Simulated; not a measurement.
# Hf2Te2Ge2, PBE: a self-consistent calculation at fixed positions

Program: an electronic-structure code (development build), plane waves with its own PAW datasets. The cell is strained, with displaced atoms. It was generated, and needn't be a real material.

## Input

Lengths are in Å, energies in eV and positions fractional. Keys for the starting density, mixing and convergence are left out.

```yaml
crystal:
  lattice:
    - [3.832407, -0.021148, 0.009723]
    - [-0.021148, 3.780155, -0.008355]
    - [0.021355, -0.01835, 8.277364]
  atoms:
    - { symbol: Hf, position: [0.065464, 0.554426, 0.197089] }
    - { symbol: Hf, position: [0.457535, 0.981573, 0.765732] }
    - { symbol: Te, position: [0.021535, 0.520784, 0.60273] }
    - { symbol: Te, position: [0.465002, 0.017324, 0.404583] }
    - { symbol: Ge, position: [0.00334, 0.032465, 0.984548] }
    - { symbol: Ge, position: [0.53894, 0.532571, 0.00764] }
kpoints:
  mp_grid: { grid: [5, 5, 2], shift: [0.0, 0.0, 0.0] }
magnetization:
  spin_polarized: false
scf:
  occupations: { method: fermi_dirac }
  lower_state_search: "off"
hamiltonian:
  pseudopotentials: { kind: paw }
  xc: pbe
basis:
  ecutwfc: 420
```

## Result

- Free energy: -53993.2822 eV per cell, -8998.8804 eV per atom (its zero depends on the PAW datasets)
- Energy extrapolated to zero smearing: -53993.2471 eV per cell
- Valence electrons: 112
- k-points at the start of the run: 26
- Spin: not polarised

Electrons near each atom are the smooth valence density's integral over a sphere (radii in Å: Hf 1.40, Te 1.40, Ge 1.40). The spheres may overlap, only waves up to 11 Å⁻¹ are summed, and the values aren't ionic charges.

| Atom | Electrons |
|---|---|
| Hf 1 | 24.27 |
| Hf 2 | 24.18 |
| Te 3 | 14.28 |
| Te 4 | 14.22 |
| Ge 5 | 13.49 |
| Ge 6 | 13.53 |

Long-wave Fourier components of the smooth valence density, as its integral over the cell times exp(-iG·r), in electrons:

| h k l | d, Å | Re | Im |
|---|---|---|---|
| 0 0 1 | 8.277 | 12.8 | 2.41 |
| 0 0 2 | 4.139 | -6.59 | -7.92 |
| 1 0 0 | 3.832 | -0.47 | -14.8 |
| 0 1 0 | 3.780 | 1.05 | 9.22 |
| 1 0 1 | 3.484 | 1.85 | -18.7 |
| 1 0 -1 | 3.471 | 6.80 | 23.3 |
| 0 1 -1 | 3.444 | -6.97 | -22.7 |
| 0 1 1 | 3.433 | -1.67 | 27.0 |
| 1 0 2 | 2.819 | 0.86 | -15.9 |
| 1 0 -2 | 2.805 | 5.53 | 36.9 |
| 0 1 -2 | 2.797 | -8.85 | -38.4 |
| 0 1 2 | 2.785 | 2.34 | 25.8 |
| 0 0 3 | 2.759 | 4.38 | -5.91 |
| 1 -1 0 | 2.706 | -30.5 | -2.72 |

This state isn't known to be the ground state.
